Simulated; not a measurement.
# Zr2S4P5, PBE: a self-consistent calculation at fixed positions

Program: an electronic-structure code (development build), plane waves with its own PAW datasets. The cell is disordered. It was generated, and needn't be a real material.

## Input

Lengths are in Å, energies in eV and positions fractional. Keys for the starting density, mixing and convergence are left out.

```yaml
crystal:
  lattice:
    - [5.538572, 1.073915, -0.296572]
    - [-1.180707, 6.031838, -0.668452]
    - [0.388976, 1.023211, 6.628124]
  atoms:
    - { symbol: Zr, position: [0.673117, 0.061334, 0.503564] }
    - { symbol: S, position: [0.203446, 0.692274, 0.005262] }
    - { symbol: S, position: [0.447738, 0.483962, 0.346816] }
    - { symbol: P, position: [0.921004, 0.996738, 0.900271] }
    - { symbol: P, position: [0.207257, 0.824985, 0.439792] }
    - { symbol: S, position: [0.625009, 0.607688, 0.667809] }
    - { symbol: Zr, position: [0.459872, 0.251734, 0.956194] }
    - { symbol: P, position: [0.172331, 0.228955, 0.556596] }
    - { symbol: P, position: [0.011331, 0.244674, 0.197835] }
    - { symbol: S, position: [0.955799, 0.409372, 0.846646] }
    - { symbol: P, position: [0.603326, 0.80756, 0.12965] }
kpoints:
  mp_grid: { grid: [3, 3, 3], shift: [0.5, 0.5, 0.5] }
magnetization:
  spin_polarized: false
scf:
  occupations: { method: fermi_dirac }
  lower_state_search: "off"
hamiltonian:
  pseudopotentials: { kind: paw }
  xc: pbe
basis:
  ecutwfc: 420
```

## Result

- Free energy: -15750.9043 eV per cell, -1431.9004 eV per atom (its zero depends on the PAW datasets)
- Energy extrapolated to zero smearing: -15750.7841 eV per cell
- Valence electrons: 73
- k-points at the start of the run: 14
- Spin: not polarised

Electrons near each atom are the smooth valence density's integral over a sphere (radii in Å: Zr 1.40, S 1.32, P 1.39). The spheres may overlap, only waves up to 11 Å⁻¹ are summed, and the values aren't ionic charges.

| Atom | Electrons |
|---|---|
| Zr 1 | 9.69 |
| S 2 | 5.10 |
| S 3 | 5.17 |
| P 4 | 4.23 |
| P 5 | 3.99 |
| S 6 | 5.09 |
| Zr 7 | 9.67 |
| P 8 | 4.27 |
| P 9 | 4.20 |
| S 10 | 5.20 |
| P 11 | 4.18 |

Long-wave Fourier components of the smooth valence density, as its integral over the cell times exp(-iG·r), in electrons:

| h k l | d, Å | Re | Im |
|---|---|---|---|
| 0 0 1 | 6.711 | 1.96 | 2.68 |
| 0 1 0 | 6.180 | 2.06 | -9.33 |
| 1 0 0 | 5.646 | -8.65 | 1.46 |
| 0 1 1 | 4.617 | -2.82 | -3.53 |
| 0 1 -1 | 4.478 | -8.51 | -0.39 |
| 1 0 1 | 4.394 | -1.48 | -3.39 |
| 1 0 -1 | 4.250 | 6.37 | -7.47 |
| 1 1 0 | 4.174 | 2.14 | 7.48 |
| 1 -1 0 | 4.162 | 0.34 | 5.32 |
| 1 1 1 | 3.620 | -0.89 | -1.01 |
| 1 -1 1 | 3.544 | 4.41 | -6.34 |
| 1 -1 -1 | 3.531 | -3.85 | -6.35 |
| 1 1 -1 | 3.474 | -1.99 | 5.10 |
| 0 0 2 | 3.355 | 13.2 | 4.54 |

This state isn't known to be the ground state.
